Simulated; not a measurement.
# Cl8Lu2, PBE: a self-consistent calculation at fixed positions

Program: an electronic-structure code (development build), plane waves with its own PAW datasets. The cell is a known structure type with other elements put in, then strained and with its atoms displaced. It was generated, and needn't be a real material.

## Input

Lengths are in Å, energies in eV and positions fractional. Keys for the starting density, mixing and convergence are left out.

```yaml
crystal:
  lattice:
    - [0.077802, 6.992649, -0.002236]
    - [4.018039, -3.453056, 4.74308]
    - [4.356728, 3.545875, -4.70237]
  atoms:
    - { symbol: Cl, position: [0.667904, 0.189924, 0.855449] }
    - { symbol: Cl, position: [0.332952, 0.7997, 0.141378] }
    - { symbol: Cl, position: [0.271856, 0.741268, 0.69411] }
    - { symbol: Cl, position: [0.225442, 0.265104, 0.305843] }
    - { symbol: Cl, position: [0.741278, 0.258385, 0.305964] }
    - { symbol: Cl, position: [0.785005, 0.742564, 0.694572] }
    - { symbol: Cl, position: [0.212737, 0.240087, 0.813504] }
    - { symbol: Cl, position: [0.787865, 0.751149, 0.18782] }
    - { symbol: Lu, position: [0.214161, 0.997307, 0.998955] }
    - { symbol: Lu, position: [0.77608, 0.996065, 0.999655] }
kpoints:
  mp_grid: { grid: [3, 3, 3], shift: [0.5, 0.0, 0.5] }
magnetization:
  spin_polarized: false
scf:
  occupations: { method: fermi_dirac }
  lower_state_search: "off"
hamiltonian:
  pseudopotentials: { kind: paw }
  xc: pbe
basis:
  ecutwfc: 420
```

## Result

- Free energy: -38114.7945 eV per cell, -3811.4794 eV per atom (its zero depends on the PAW datasets)
- Energy extrapolated to zero smearing: -38114.5987 eV per cell
- Valence electrons: 106
- k-points at the start of the run: 14
- Spin: not polarised

Electrons near each atom are the smooth valence density's integral over a sphere (radii in Å: Cl 1.28, Lu 1.40). The spheres may overlap, only waves up to 11 Å⁻¹ are summed, and the values aren't ionic charges.

| Atom | Electrons |
|---|---|
| Cl 1 | 6.24 |
| Cl 2 | 6.24 |
| Cl 3 | 6.16 |
| Cl 4 | 6.13 |
| Cl 5 | 6.15 |
| Cl 6 | 6.16 |
| Cl 7 | 6.25 |
| Cl 8 | 6.24 |
| Lu 9 | 23.16 |
| Lu 10 | 23.19 |

Long-wave Fourier components of the smooth valence density, as its integral over the cell times exp(-iG·r), in electrons:

| h k l | d, Å | Re | Im |
|---|---|---|---|
| 0 0 1 | 6.337 | 48.6 | 0.26 |
| 0 1 0 | 6.195 | 47.5 | 1.10 |
| 1 -1 1 | 5.621 | 6.65 | 0.11 |
| 1 0 0 | 5.617 | 6.45 | 0.24 |
| 1 0 1 | 5.426 | 8.20 | 0.08 |
| 1 -1 0 | 5.308 | 8.16 | 0.53 |
| 0 1 -1 | 4.722 | 46.7 | 0.03 |
| 0 1 1 | 4.186 | 40.3 | 1.85 |
| 1 -1 2 | 3.589 | 3.27 | 0.14 |
| 1 0 -1 | 3.553 | 3.04 | 0.22 |
| 1 1 0 | 3.535 | 4.39 | 0.46 |
| 1 -2 1 | 3.504 | 4.96 | 0.62 |
| 2 -1 1 | 3.496 | -34.1 | -1.03 |
| 1 0 2 | 3.409 | 4.86 | 0.19 |

This state isn't known to be the ground state.
